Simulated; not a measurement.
# Ru2F4, a composed functional: a self-consistent calculation at fixed positions

Program: an electronic-structure code (development build), plane waves with its own PAW datasets. The cell is a known structure type with other elements put in, then strained and with its atoms displaced. It was generated, and needn't be a real material.

## Input

Lengths are in Å, energies in eV and positions fractional. Keys for the starting density, mixing and convergence are left out.

```yaml
crystal:
  lattice:
    - [4.736783, -0.182914, 0.066364]
    - [-0.182914, 4.525497, -0.024284]
    - [0.044003, -0.016101, 3.256258]
  atoms:
    - { symbol: Ru, position: [0.995451, 0.005757, 0.01656], spin: 2.0 }
    - { symbol: Ru, position: [0.485991, 0.49889, 0.517196], spin: 2.0 }
    - { symbol: F, position: [0.29679, 0.29989, 0.016341] }
    - { symbol: F, position: [0.197895, 0.803781, 0.497931] }
    - { symbol: F, position: [0.703707, 0.690786, 0.984395] }
    - { symbol: F, position: [0.806416, 0.19938, 0.505759] }
kpoints:
  mp_grid: { grid: [2, 2, 3], shift: [0, 0, 0] }
magnetization:
  spin_polarized: true
scf:
  occupations: { method: fermi_dirac }
hamiltonian:
  pseudopotentials: { kind: paw }
  xc:
    exchange: pbe
    correlation: pbe
    exx: [{ coeff: 0.206, omega: 1.091 }, { coeff: 0.087 }]
basis:
  ecutwfc: 420
```

## Result

The hybrid ran on the mesh above. Its free energy and density were then corrected to a 4×4×6 mesh, by adding the change that a PBE run showed between the two meshes.

- Free energy: -14987.2710 eV per cell, -2497.8785 eV per atom (its zero depends on the PAW datasets)
- Valence electrons: 60
- k-points at the start of the run: 8
- Spin: collinear, with every site's spin moment under 0.01 μB

Electrons near each atom are the smooth valence density's integral over a sphere (radii in Å: Ru 1.40, F 0.96). The spheres may overlap, only waves up to 11 Å⁻¹ are summed, and the values aren't ionic charges.

| Atom | Electrons |
|---|---|
| Ru 1 | 15.56 |
| Ru 2 | 15.28 |
| F 3 | 6.88 |
| F 4 | 6.77 |
| F 5 | 6.84 |
| F 6 | 6.77 |

Long-wave Fourier components of the smooth valence density, as its integral over the cell times exp(-iG·r), in electrons:

| h k l | d, Å | Re | Im |
|---|---|---|---|
| 1 0 0 | 4.724 | 0.64 | -0.80 |
| 0 1 0 | 4.515 | -0.17 | -0.69 |
| 1 -1 0 | 3.401 | 23.6 | 1.23 |
| 0 0 1 | 3.255 | -0.08 | 0.14 |
| 1 1 0 | 3.143 | 22.0 | 0.36 |
| 1 0 1 | 2.715 | 10.0 | -0.72 |
| 0 1 -1 | 2.651 | 11.2 | 1.49 |
| 1 0 -1 | 2.647 | 11.9 | 2.83 |
| 0 1 1 | 2.630 | 9.60 | -2.10 |
| 1 -1 1 | 2.382 | 16.5 | -0.51 |
| 2 0 0 | 2.362 | -0.04 | 1.98 |
| 1 -1 -1 | 2.322 | 16.4 | -0.38 |
| 1 1 1 | 2.275 | -15.6 | -0.58 |
| 0 2 0 | 2.257 | 0.12 | -0.68 |

This state isn't known to be the ground state.
